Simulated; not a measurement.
# Ca4H8, a composed functional: a self-consistent calculation at fixed positions

Program: an electronic-structure code (development build), plane waves with its own PAW datasets. The cell is strained, with displaced atoms. It was generated, and needn't be a real material.

## Input

Lengths are in Å, energies in eV and positions fractional. Keys for the starting density, mixing and convergence are left out.

```yaml
crystal:
  lattice:
    - [6.044225, -0.025099, 0.075915]
    - [-0.015064, 3.624379, -0.005732]
    - [0.086184, -0.010842, 6.858879]
  atoms:
    - { symbol: Ca, position: [0.25018, 0.181514, 0.886468] }
    - { symbol: Ca, position: [0.248523, 0.716619, 0.375211] }
    - { symbol: Ca, position: [0.790012, 0.289461, 0.653818] }
    - { symbol: Ca, position: [0.763451, 0.751008, 0.103417] }
    - { symbol: H, position: [0.573028, 0.28658, 0.976215] }
    - { symbol: H, position: [0.83564, 0.760436, 0.475398] }
    - { symbol: H, position: [0.116396, 0.245134, 0.557059] }
    - { symbol: H, position: [0.382432, 0.74874, 0.0279] }
    - { symbol: H, position: [0.003739, 0.226091, 0.165869] }
    - { symbol: H, position: [0.523331, 0.755619, 0.663802] }
    - { symbol: H, position: [0.462737, 0.288501, 0.357162] }
    - { symbol: H, position: [0.041864, 0.711888, 0.818376] }
kpoints:
  mp_grid: { grid: [3, 5, 3], shift: [0.0, 0.5, 0.0] }
magnetization:
  spin_polarized: false
scf:
  occupations: { method: gaussian, width: 0.0492 }
  lower_state_search: "off"
hamiltonian:
  pseudopotentials: { kind: paw }
  xc: { exchange: pbe, correlation: vwn5 }
basis:
  ecutwfc: 420
```

## Result

- Free energy: -7490.9460 eV per cell, -624.2455 eV per atom (its zero depends on the PAW datasets)
- Energy extrapolated to zero smearing: -7490.9460 eV per cell
- Valence electrons: 48
- k-points at the start of the run: 23
- Spin: not polarised

Electrons near each atom are the smooth valence density's integral over a sphere (radii in Å: Ca 1.40, H 0.66). The spheres may overlap, only waves up to 11 Å⁻¹ are summed, and the values aren't ionic charges.

| Atom | Electrons |
|---|---|
| Ca 1 | 8.54 |
| Ca 2 | 8.44 |
| Ca 3 | 8.50 |
| Ca 4 | 8.41 |
| H 5 | 0.70 |
| H 6 | 0.69 |
| H 7 | 0.72 |
| H 8 | 0.71 |
| H 9 | 0.68 |
| H 10 | 0.65 |
| H 11 | 0.68 |
| H 12 | 0.69 |

Long-wave Fourier components of the smooth valence density, as the integral over the cell of the density times exp(-iG·r), in electrons:

| h k l | d, Å | Re | Im |
|---|---|---|---|
| 0 0 1 | 6.857 | 2.13 | 1.75 |
| 1 0 0 | 6.043 | 2.36 | -0.75 |
| 1 0 1 | 4.591 | -3.20 | 2.09 |
| 1 0 -1 | 4.478 | 0.26 | -0.30 |
| 0 1 0 | 3.624 | -0.59 | 0.60 |
| 0 0 2 | 3.429 | 2.14 | 0.19 |
| 0 1 -1 | 3.208 | -10.3 | -1.33 |
| 0 1 1 | 3.200 | 17.2 | 0.91 |
| 1 -1 0 | 3.119 | 0.35 | -1.54 |
| 1 1 0 | 3.097 | -0.46 | -3.52 |
| 2 0 0 | 3.021 | -18.5 | 3.34 |
| 1 0 2 | 3.015 | 20.3 | -3.28 |
| 1 0 -2 | 2.950 | -22.1 | 1.17 |
| 1 -1 1 | 2.856 | 14.4 | -4.35 |

This state isn't known to be the ground state.
